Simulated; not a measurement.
# Ge, a composed functional: a self-consistent calculation at fixed positions

Program: an electronic-structure code (development build), plane waves with its own PAW datasets. The system is an isolated atom, molecule or cluster in a periodic box.

## Input

Lengths are in Å, energies in eV and positions fractional. Keys for the starting density, mixing and convergence are left out.

```yaml
crystal:
  lattice:
    - [11.142777, 0.0, 0.0]
    - [0.0, 11.485167, 0.0]
    - [0.0, 0.0, 9.398321]
  atoms:
    - { symbol: Ge, position: [0.530673, 0.29919, 0.179472] }
kpoints:
  mp_grid: { grid: [1, 1, 1], shift: [0.0, 0.0, 0.0] }
magnetization:
  spin_polarized: false
scf:
  occupations: { method: fermi_dirac, width: 0.0135 }
  lower_state_search: "off"
hamiltonian:
  pseudopotentials: { kind: paw }
  xc: { exchange: { b88: 0.4, rpbe: 0.6 }, correlation: lda }
basis:
  ecutwfc: 420
```

## Result

- Free energy: -4334.9112 eV per cell, -4334.9112 eV per atom (its zero depends on the PAW datasets)
- Energy extrapolated to zero smearing: -4334.8855 eV per cell
- Valence electrons: 14
- k-points at the start of the run: 1
- Spin: not polarised

Electrons near each atom are the smooth valence density's integral over a sphere (radii in Å: Ge 1.40). The spheres may overlap, only waves up to 11 Å⁻¹ are summed, and the values aren't ionic charges.

| Atom | Electrons |
|---|---|
| Ge 1 | 12.32 |

Long-wave Fourier components of the smooth valence density, as its integral over the cell times exp(-iG·r), in electrons:

| h k l | d, Å | Re | Im |
|---|---|---|---|
| 0 1 0 | 11.485 | -4.11 | -12.9 |
| 1 0 0 | 11.143 | -13.2 | 2.58 |
| 0 0 1 | 9.398 | 5.69 | -12.0 |
| 1 1 0 | 7.997 | 6.26 | 11.4 |
| 1 -1 0 | 7.997 | 1.51 | -12.9 |
| 0 1 1 | 7.274 | -12.7 | -1.72 |
| 0 1 -1 | 7.274 | 9.37 | -8.77 |
| 1 0 1 | 7.184 | -3.17 | 12.4 |
| 1 0 -1 | 7.184 | -7.61 | -10.3 |
| 1 1 1 | 6.091 | 12.4 | -0.73 |
| 1 1 -1 | 6.091 | -7.28 | 10.1 |
| 1 -1 1 | 6.091 | -10.5 | -6.60 |
| 1 -1 -1 | 6.091 | 11.8 | -3.99 |
| 0 2 0 | 5.743 | -9.98 | 7.10 |

This state isn't known to be the ground state.
